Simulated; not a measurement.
# Ga8I4O4, PBEsol: a self-consistent calculation at fixed positions

Program: an electronic-structure code (development build), plane waves with its own PAW datasets. The cell is a known structure type with other elements put in, then strained and with its atoms displaced. It was generated, and needn't be a real material.

## Input

Lengths are in Å, energies in eV and positions fractional. Keys for the starting density, mixing and convergence are left out.

```yaml
crystal:
  lattice:
    - [-0.031005, 6.478339, 0.014778]
    - [8.166207, -3.27826, 0.098588]
    - [1.16982, -0.019885, -6.003376]
  atoms:
    - { symbol: Ga, position: [0.785486, 0.879011, 0.774336] }
    - { symbol: Ga, position: [0.918646, 0.137075, 0.747384] }
    - { symbol: Ga, position: [0.226896, 0.14042, 0.225025] }
    - { symbol: Ga, position: [0.094921, 0.88419, 0.253316] }
    - { symbol: Ga, position: [0.313129, 0.447668, 0.812629] }
    - { symbol: Ga, position: [0.865602, 0.527389, 0.686456] }
    - { symbol: Ga, position: [0.664666, 0.515799, 0.233826] }
    - { symbol: Ga, position: [0.151375, 0.460794, 0.310045] }
    - { symbol: I, position: [0.409574, 0.243562, 0.661633] }
    - { symbol: I, position: [0.198667, 0.76618, 0.855511] }
    - { symbol: I, position: [0.565046, 0.769531, 0.294409] }
    - { symbol: I, position: [0.784162, 0.246553, 0.149328] }
    - { symbol: O, position: [0.666204, 0.597059, 0.799103] }
    - { symbol: O, position: [0.038725, 0.396579, 0.649672] }
    - { symbol: O, position: [0.338503, 0.373269, 0.110245] }
    - { symbol: O, position: [0.924853, 0.579687, 0.368093] }
kpoints:
  mp_grid: { grid: [3, 3, 3], shift: [0.0, 0.0, 0.0] }
magnetization:
  spin_polarized: false
scf:
  occupations: { method: cold, width: 0.0163 }
  lower_state_search: "off"
hamiltonian:
  pseudopotentials: { kind: paw }
  xc: pbesol
basis:
  ecutwfc: 420
```

## Result

- Free energy: -61911.7615 eV per cell, -3869.4851 eV per atom (its zero depends on the PAW datasets)
- Energy extrapolated to zero smearing: -61911.7613 eV per cell
- Valence electrons: 196
- k-points at the start of the run: 14
- Spin: not polarised

Electrons near each atom are the smooth valence density's integral over a sphere (radii in Å: Ga 1.40, I 1.40, O 0.95). The spheres may overlap, only waves up to 11 Å⁻¹ are summed, and the values aren't ionic charges.

| Atom | Electrons |
|---|---|
| Ga 1 | 12.05 |
| Ga 2 | 12.22 |
| Ga 3 | 12.42 |
| Ga 4 | 12.07 |
| Ga 5 | 12.56 |
| Ga 6 | 12.78 |
| Ga 7 | 12.35 |
| Ga 8 | 12.06 |
| I 9 | 15.20 |
| I 10 | 15.09 |
| I 11 | 15.08 |
| I 12 | 15.12 |
| O 13 | 5.62 |
| O 14 | 5.68 |
| O 15 | 5.71 |
| O 16 | 5.71 |

Long-wave Fourier components of the smooth valence density, as its integral over the cell times exp(-iG·r), in electrons:

| h k l | d, Å | Re | Im |
|---|---|---|---|
| 0 1 0 | 8.020 | -27.6 | -7.37 |
| 1 -1 0 | 6.025 | 16.8 | -1.74 |
| 0 0 1 | 6.018 | 4.85 | -0.77 |
| 1 0 0 | 5.989 | 14.7 | -2.82 |
| 0 1 1 | 5.288 | 8.95 | -0.15 |
| 0 1 -1 | 4.448 | 4.79 | 1.41 |
| 1 -1 -1 | 4.418 | 5.66 | 2.11 |
| 1 0 1 | 4.384 | -5.47 | 3.21 |
| 1 -2 0 | 4.141 | 3.49 | 7.03 |
| 1 0 -1 | 4.119 | 0.24 | -9.88 |
| 1 -1 1 | 4.113 | -6.11 | 5.39 |
| 1 1 0 | 4.106 | -3.31 | -1.98 |
| 0 2 0 | 4.010 | -7.84 | 10.7 |
| 1 -2 -1 | 3.662 | 9.46 | 4.85 |

This state isn't known to be the ground state.
